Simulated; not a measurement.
# BaAg2Ge2, HSE06: a self-consistent calculation at fixed positions

Program: an electronic-structure code (development build), plane waves with its own PAW datasets. The cell is a known structure type with other elements put in, then strained and with its atoms displaced. It was generated, and needn't be a real material.

## Input

Lengths are in Å, energies in eV and positions fractional. Keys for the starting density, mixing and convergence are left out.

```yaml
crystal:
  lattice:
    - [0.11991, 4.628553, 0.061193]
    - [4.719194, 0.11991, 0.021922]
    - [2.393688, 2.302034, -5.311154]
  atoms:
    - { symbol: Ba, position: [0.041718, 0.996663, 0.040812] }
    - { symbol: Ag, position: [0.736335, 0.24822, 0.520389] }
    - { symbol: Ag, position: [0.271262, 0.745121, 0.494045] }
    - { symbol: Ge, position: [0.397115, 0.409761, 0.211115] }
    - { symbol: Ge, position: [0.646332, 0.602189, 0.783937] }
kpoints:
  mp_grid: { grid: [3, 3, 2], shift: [0, 0, 0] }
magnetization:
  spin_polarized: false
scf:
  occupations: { method: fermi_dirac, width: 0.0739 }
hamiltonian:
  pseudopotentials: { kind: paw }
  xc: hse06
basis:
  ecutwfc: 420
```

## Result

The hybrid ran on the mesh above. Its free energy and density were then corrected to a 4×4×4 mesh, by adding the change that a PBE run showed between the two meshes.

- Free energy: -29734.9301 eV per cell, -5946.9860 eV per atom (its zero depends on the PAW datasets)
- Valence electrons: 76
- k-points at the start of the run: 10
- Spin: not polarised

Electrons near each atom are the smooth valence density's integral over a sphere (radii in Å: Ba 1.40, Ag 1.40, Ge 1.40). The spheres may overlap, only waves up to 11 Å⁻¹ are summed, and the values aren't ionic charges.

| Atom | Electrons |
|---|---|
| Ba 1 | 7.39 |
| Ag 2 | 18.05 |
| Ag 3 | 18.06 |
| Ge 4 | 12.98 |
| Ge 5 | 12.96 |

Long-wave Fourier components of the smooth valence density, as its integral over the cell times exp(-iG·r), in electrons:

| h k l | d, Å | Re | Im |
|---|---|---|---|
| 0 0 1 | 5.351 | -20.8 | -0.17 |
| 0 1 0 | 4.328 | -13.5 | 0.81 |
| 0 1 1 | 4.301 | -8.65 | -1.00 |
| 1 0 0 | 4.285 | -14.0 | 0.82 |
| 1 0 1 | 4.204 | -13.5 | -0.46 |
| 1 1 1 | 3.388 | -3.37 | -3.91 |
| 1 -1 0 | 3.220 | -3.04 | -1.83 |
| 1 1 0 | 2.896 | 31.0 | -1.42 |
| 1 0 -1 | 2.861 | 17.6 | -1.41 |
| 0 1 -1 | 2.856 | 8.04 | 0.36 |
| 0 1 2 | 2.833 | 7.52 | -1.19 |
| 1 1 2 | 2.830 | 31.3 | -5.04 |
| 1 0 2 | 2.789 | 9.37 | -2.82 |
| 1 -1 -1 | 2.774 | 27.1 | -0.16 |

This state isn't known to be the ground state.
